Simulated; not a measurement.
# Zn3Eu, PBE: a self-consistent calculation at fixed positions

Program: an electronic-structure code (development build), plane waves with its own PAW datasets. The cell is a known structure type with other elements put in, then strained and with its atoms displaced. It was generated, and needn't be a real material.

## Input

Lengths are in Å, energies in eV and positions fractional. Keys for the starting density, mixing and convergence are left out.

```yaml
crystal:
  lattice:
    - [4.059105, 0.008832, -0.083259]
    - [0.008832, 4.068198, 0.103058]
    - [-0.083259, 0.103058, 4.062487]
  atoms:
    - { symbol: Zn, position: [0.068448, 0.5224, 0.506788] }
    - { symbol: Zn, position: [0.477161, 0.999621, 0.54451] }
    - { symbol: Zn, position: [0.500141, 0.523308, 0.977912] }
    - { symbol: Eu, position: [0.022662, 0.979753, 0.971988] }
kpoints:
  mp_grid: { grid: [5, 5, 5], shift: [0.5, 0.5, 0.5] }
magnetization:
  spin_polarized: false
scf:
  occupations: { method: fermi_dirac }
  lower_state_search: "off"
hamiltonian:
  pseudopotentials: { kind: paw }
  xc: pbe
basis:
  ecutwfc: 420
```

## Result

- Free energy: -18716.3745 eV per cell, -4679.0936 eV per atom (its zero depends on the PAW datasets)
- Energy extrapolated to zero smearing: -18715.9694 eV per cell
- Valence electrons: 53
- k-points at the start of the run: 63
- Spin: not polarised

Electrons near each atom are the smooth valence density's integral over a sphere (radii in Å: Zn 1.40, Eu 1.40). The spheres may overlap, only waves up to 11 Å⁻¹ are summed, and the values aren't ionic charges.

| Atom | Electrons |
|---|---|
| Zn 1 | 11.48 |
| Zn 2 | 11.51 |
| Zn 3 | 11.45 |
| Eu 4 | 15.07 |

Long-wave Fourier components of the smooth valence density, as its integral over the cell times exp(-iG·r), in electrons:

| h k l | d, Å | Re | Im |
|---|---|---|---|
| 0 1 0 | 4.064 | 2.49 | 4.38 |
| 1 0 0 | 4.056 | 1.47 | -7.19 |
| 0 0 1 | 4.056 | 2.48 | 6.60 |
| 0 1 1 | 2.947 | 0.82 | 3.69 |
| 1 0 -1 | 2.929 | 0.51 | 4.77 |
| 1 1 0 | 2.880 | 2.29 | 1.88 |
| 1 -1 0 | 2.863 | 0.95 | -0.09 |
| 1 0 1 | 2.811 | 1.77 | 1.76 |
| 0 1 -1 | 2.801 | 1.48 | -1.22 |
| 1 -1 -1 | 2.414 | 27.9 | -1.94 |
| 1 1 1 | 2.356 | 27.5 | -4.00 |
| 1 1 -1 | 2.341 | 26.7 | -4.02 |
| 1 -1 1 | 2.271 | 27.2 | -1.91 |
| 0 2 0 | 2.032 | 24.6 | -2.06 |

This state isn't known to be the ground state.
